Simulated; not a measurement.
# Ga2Na2P4K4, r2SCAN: a self-consistent calculation at fixed positions

Program: an electronic-structure code (development build), plane waves with its own PAW datasets. The cell is strained, with displaced atoms. It was generated, and needn't be a real material. It carries a charge of +2 e.

## Input

Lengths are in Å, energies in eV and positions fractional. Keys for the starting density, mixing and convergence are left out.

```yaml
crystal:
  lattice:
    - [-0.06765, -0.078477, 6.239349]
    - [6.939631, -0.103494, -0.06989]
    - [3.390256, 7.130073, -3.243445]
  atoms:
    - { symbol: Ga, position: [0.778627, 0.48708, 0.007173] }
    - { symbol: Ga, position: [0.211635, 0.508332, 0.97653] }
    - { symbol: Na, position: [0.223388, 0.987419, 0.000368] }
    - { symbol: Na, position: [0.758748, 0.970634, 0.008427] }
    - { symbol: P, position: [0.620807, 0.611373, 0.197099] }
    - { symbol: P, position: [0.417924, 0.403681, 0.830333] }
    - { symbol: P, position: [0.911863, 0.775354, 0.817176] }
    - { symbol: P, position: [0.096996, 0.238656, 0.173826] }
    - { symbol: K, position: [0.816874, 0.424331, 0.628063] }
    - { symbol: K, position: [0.1904, 0.56935, 0.34991] }
    - { symbol: K, position: [0.682985, 0.069926, 0.348557] }
    - { symbol: K, position: [0.340776, 0.948249, 0.637773] }
kpoints:
  mp_grid: { grid: [3, 3, 3], shift: [0.5, 0.0, 0.0] }
magnetization:
  spin_polarized: false
scf:
  occupations: { method: fermi_dirac }
  lower_state_search: "off"
hamiltonian:
  pseudopotentials: { kind: paw }
  xc: r2scan
total_charge: 2
basis:
  ecutwfc: 500
```

## Result

- Free energy: -19780.1819 eV per cell, -1648.3485 eV per atom (its zero depends on the PAW datasets)
- Energy extrapolated to zero smearing: -19780.0321 eV per cell
- Valence electrons: 98
- k-points at the start of the run: 14
- Spin: not polarised

Electrons near each atom are the smooth valence density's integral over a sphere (radii in Å: Ga 1.40, Na 1.40, P 1.39, K 1.40). The spheres may overlap, only waves up to 11 Å⁻¹ are summed, and the values aren't ionic charges.

| Atom | Electrons |
|---|---|
| Ga 1 | 12.24 |
| Ga 2 | 12.24 |
| Na 3 | 8.27 |
| Na 4 | 8.28 |
| P 5 | 4.22 |
| P 6 | 4.33 |
| P 7 | 4.50 |
| P 8 | 4.54 |
| K 9 | 7.82 |
| K 10 | 7.83 |
| K 11 | 7.81 |
| K 12 | 7.80 |

Long-wave Fourier components of the smooth valence density, as the integral over the cell of the density times exp(-iG·r), in electrons:

| h k l | d, Å | Re | Im |
|---|---|---|---|
| 0 0 1 | 7.138 | 28.1 | -0.59 |
| 0 1 0 | 6.316 | -12.5 | 1.04 |
| 0 1 1 | 6.163 | -11.5 | 1.43 |
| 1 0 -1 | 5.769 | 4.74 | -0.03 |
| 1 0 0 | 5.663 | 5.59 | 1.25 |
| 1 -1 -1 | 4.688 | -2.66 | 0.15 |
| 1 1 0 | 4.589 | -4.20 | 0.14 |
| 0 1 -1 | 3.982 | -5.64 | 2.66 |
| 1 1 -1 | 3.931 | -9.83 | 1.49 |
| 1 -1 0 | 3.922 | -12.5 | -0.06 |
| 1 -1 -2 | 3.915 | 9.50 | -2.80 |
| 0 1 2 | 3.868 | -6.45 | -2.97 |
| 1 0 -2 | 3.831 | 1.21 | 0.18 |
| 1 1 1 | 3.793 | 5.78 | 0.72 |

This state isn't known to be the ground state.
